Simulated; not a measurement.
# Ti6C4Al2, PBE: a self-consistent calculation at fixed positions

Program: an electronic-structure code (development build), plane waves with its own PAW datasets. The cell is strained, with displaced atoms. It was generated, and needn't be a real material.

## Input

Lengths are in Å, energies in eV and positions fractional. Keys for the starting density, mixing and convergence are left out.

```yaml
crystal:
  lattice:
    - [1.55904, 2.704605, 0.011156]
    - [-1.566238, 2.708761, -0.016616]
    - [0.169331, -0.01922, 18.946759]
  atoms:
    - { symbol: Ti, position: [0.985113, 0.047525, 0.999493] }
    - { symbol: Ti, position: [0.018738, 0.978749, 0.499757] }
    - { symbol: C, position: [0.337931, 0.356295, 0.565269] }
    - { symbol: C, position: [0.685948, 0.657921, 0.073642] }
    - { symbol: C, position: [0.308273, 0.339707, 0.931452] }
    - { symbol: C, position: [0.627935, 0.680358, 0.425689] }
    - { symbol: Ti, position: [0.377577, 0.322942, 0.133025] }
    - { symbol: Ti, position: [0.657186, 0.659548, 0.621374] }
    - { symbol: Ti, position: [0.324632, 0.324006, 0.369603] }
    - { symbol: Ti, position: [0.670686, 0.681127, 0.876518] }
    - { symbol: Al, position: [0.006621, 0.981215, 0.247245] }
    - { symbol: Al, position: [0.98946, 0.004923, 0.751382] }
kpoints:
  mp_grid: { grid: [7, 7, 1], shift: [0.5, 0.5, 0.0] }
magnetization:
  spin_polarized: false
scf:
  occupations: { method: fermi_dirac }
  lower_state_search: "off"
hamiltonian:
  pseudopotentials: { kind: paw }
  xc: pbe
basis:
  ecutwfc: 420
```

## Result

- Free energy: -17085.3795 eV per cell, -1423.7816 eV per atom (its zero depends on the PAW datasets)
- Energy extrapolated to zero smearing: -17085.3085 eV per cell
- Valence electrons: 94
- k-points at the start of the run: 25
- Spin: not polarised

Electrons near each atom are the smooth valence density's integral over a sphere (radii in Å: Ti 1.40, C 1.06, Al 1.40). The spheres may overlap, only waves up to 11 Å⁻¹ are summed, and the values aren't ionic charges.

| Atom | Electrons |
|---|---|
| Ti 1 | 11.28 |
| Ti 2 | 11.33 |
| C 3 | 3.99 |
| C 4 | 3.86 |
| C 5 | 3.98 |
| C 6 | 3.90 |
| Ti 7 | 11.21 |
| Ti 8 | 11.26 |
| Ti 9 | 11.23 |
| Ti 10 | 11.29 |
| Al 11 | 2.07 |
| Al 12 | 1.93 |

Long-wave Fourier components of the smooth valence density, as its integral over the cell times exp(-iG·r), in electrons:

| h k l | d, Å | Re | Im |
|---|---|---|---|
| 0 0 1 | 18.945 | -0.20 | -1.26 |
| 0 0 2 | 9.472 | 25.9 | 0.22 |
| 0 0 3 | 6.315 | -0.97 | 2.53 |
| 0 0 4 | 4.736 | -18.3 | 0.31 |
| 0 0 5 | 3.789 | 0.89 | 4.15 |
| 0 0 6 | 3.157 | 7.25 | -0.40 |
| 0 1 0 | 2.709 | -3.25 | -1.10 |
| 1 1 0 | 2.707 | -2.80 | -0.98 |
| 0 0 7 | 2.706 | 0.73 | -2.72 |
| 1 0 0 | 2.703 | -4.97 | 0.33 |
| 0 1 -1 | 2.688 | 14.0 | -2.63 |
| 1 0 1 | 2.682 | -12.3 | 4.01 |
| 1 1 -1 | 2.680 | -13.8 | -0.17 |
| 1 1 1 | 2.679 | 12.6 | -0.60 |

This state isn't known to be the ground state.
